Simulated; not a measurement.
# Se2Yb2Bi2, PBE +U: a self-consistent calculation at fixed positions

Program: an electronic-structure code (development build), plane waves with its own PAW datasets. The cell is a known structure type with other elements put in, then strained and with its atoms displaced. It was generated, and needn't be a real material.

## Input

Lengths are in Å, energies in eV and positions fractional. Keys for the starting density, mixing and convergence are left out.

```yaml
crystal:
  lattice:
    - [4.572498, 0.013053, -0.122983]
    - [0.013053, 4.565816, -0.094921]
    - [-0.204572, -0.157892, 7.400037]
  atoms:
    - { symbol: Se, position: [0.223792, 0.24263, 0.728171] }
    - { symbol: Se, position: [0.702416, 0.770989, 0.28336] }
    - { symbol: Yb, position: [0.225316, 0.208696, 0.138805] }
    - { symbol: Yb, position: [0.725135, 0.760663, 0.850173] }
    - { symbol: Bi, position: [0.778649, 0.271559, 0.49547] }
    - { symbol: Bi, position: [0.273777, 0.762799, 0.495058] }
kpoints:
  mp_grid: { grid: [4, 4, 3], shift: [0.5, 0.0, 0.5] }
magnetization:
  spin_polarized: true
scf:
  occupations: { method: fermi_dirac }
hamiltonian:
  pseudopotentials: { kind: paw }
  xc: pbe
  hubbard:
    projectors: all-electron-ortho-atomic
    sites: [{ species: Yb, l: f, u_eff: 4.35 }]
basis:
  ecutwfc: 420
```

## Result

- Free energy: -63320.5872 eV per cell, -10553.4312 eV per atom (its zero depends on the PAW datasets)
- Energy extrapolated to zero smearing: -63320.5100 eV per cell
- Valence electrons: 110
- k-points at the start of the run: 24
- Spin: collinear, with every site's spin moment under 0.01 μB

Electrons near each atom are the smooth valence density's integral over a sphere (radii in Å: Se 1.40, Yb 1.40, Bi 1.40). The spheres may overlap, only waves up to 11 Å⁻¹ are summed, and the values aren't ionic charges.

| Atom | Electrons |
|---|---|
| Se 1 | 15.14 |
| Se 2 | 15.18 |
| Yb 3 | 22.07 |
| Yb 4 | 22.06 |
| Bi 5 | 13.02 |
| Bi 6 | 13.03 |

Long-wave Fourier components of the smooth valence density, as its integral over the cell times exp(-iG·r), in electrons:

| h k l | d, Å | Re | Im |
|---|---|---|---|
| 0 0 1 | 7.387 | -4.32 | 0.35 |
| 1 0 0 | 4.567 | -1.46 | -0.50 |
| 0 1 0 | 4.563 | 8.19 | 0.56 |
| 1 0 -1 | 3.983 | 5.57 | -2.83 |
| 0 1 -1 | 3.957 | 8.43 | 2.15 |
| 0 1 1 | 3.811 | -0.45 | -5.25 |
| 1 0 1 | 3.794 | -4.87 | -0.74 |
| 0 0 2 | 3.693 | -12.7 | 2.20 |
| 1 1 0 | 3.234 | -39.0 | -17.4 |
| 1 -1 0 | 3.222 | 38.6 | 9.11 |
| 1 1 -1 | 3.040 | -27.7 | 2.05 |
| 1 -1 -1 | 2.962 | 33.0 | -2.91 |
| 1 0 -2 | 2.951 | 40.0 | 5.11 |
| 1 -1 1 | 2.943 | 30.7 | 1.00 |

This state isn't known to be the ground state.
